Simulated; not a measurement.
# Zn4La2, r2SCAN: a self-consistent calculation at fixed positions

Program: an electronic-structure code (development build), plane waves with its own PAW datasets. The cell is a known structure type with other elements put in, at an estimated volume. It was generated, and needn't be a real material.

## Input

Lengths are in Å, energies in eV and positions fractional. Keys for the starting density, mixing and convergence are left out.

```yaml
crystal:
  lattice:
    - [-2.301481, 3.635575, 3.946503]
    - [4.602962, 0.0, 0.0]
    - [2.301481, 3.635575, -3.946503]
  atoms:
    - { symbol: Zn, position: [0.2073, 0.1663, 0.8747] }
    - { symbol: Zn, position: [0.6253, 0.1663, 0.2927] }
    - { symbol: Zn, position: [0.7927, 0.8337, 0.1253] }
    - { symbol: Zn, position: [0.3747, 0.8337, 0.7073] }
    - { symbol: La, position: [0.7781, 0.5281, 0.7219] }
    - { symbol: La, position: [0.2219, 0.4719, 0.2781] }
kpoints:
  mp_grid: { grid: [4, 5, 4], shift: [0.5, 0.0, 0.5] }
magnetization:
  spin_polarized: false
scf:
  occupations: { method: methfessel_paxton, width: 0.1176 }
  lower_state_search: "off"
hamiltonian:
  pseudopotentials: { kind: paw }
  xc: r2scan
basis:
  ecutwfc: 500
```

## Result

- Free energy: -25834.3398 eV per cell, -4305.7233 eV per atom (its zero depends on the PAW datasets)
- Energy extrapolated to zero smearing: -25834.3398 eV per cell
- Valence electrons: 70
- k-points at the start of the run: 26
- Spin: not polarised

Electrons near each atom are the smooth valence density's integral over a sphere (radii in Å: Zn 1.40, La 1.40). The spheres may overlap, only waves up to 11 Å⁻¹ are summed, and the values aren't ionic charges.

| Atom | Electrons |
|---|---|
| Zn 1 | 11.32 |
| Zn 2 | 11.32 |
| Zn 3 | 11.32 |
| Zn 4 | 11.32 |
| La 5 | 8.23 |
| La 6 | 8.23 |

Long-wave Fourier components of the smooth valence density, as its integral over the cell times exp(-iG·r), in electrons:

| h k l | d, Å | Re | Im |
|---|---|---|---|
| 0 0 1 | 5.348 | 6.71 | 0.00 |
| 1 0 0 | 5.348 | -6.71 | 0.00 |
| 0 1 0 | 3.976 | 7.87 | 0.00 |
| 1 -1 -1 | 3.976 | 7.89 | 0.00 |
| 1 0 -1 | 3.946 | -8.18 | 0.00 |
| 1 0 1 | 3.636 | 22.0 | 0.00 |
| 1 1 0 | 2.770 | -9.48 | 0.00 |
| 1 -1 -2 | 2.770 | 9.47 | 0.00 |
| 0 1 -1 | 2.770 | 9.48 | 0.00 |
| 2 -1 -1 | 2.770 | -9.47 | 0.00 |
| 0 1 2 | 2.683 | 20.1 | 0.00 |
| 1 1 1 | 2.683 | 20.1 | 0.00 |
| 1 -1 1 | 2.683 | 20.1 | 0.00 |
| 2 -1 0 | 2.683 | 20.1 | 0.00 |

This state isn't known to be the ground state.
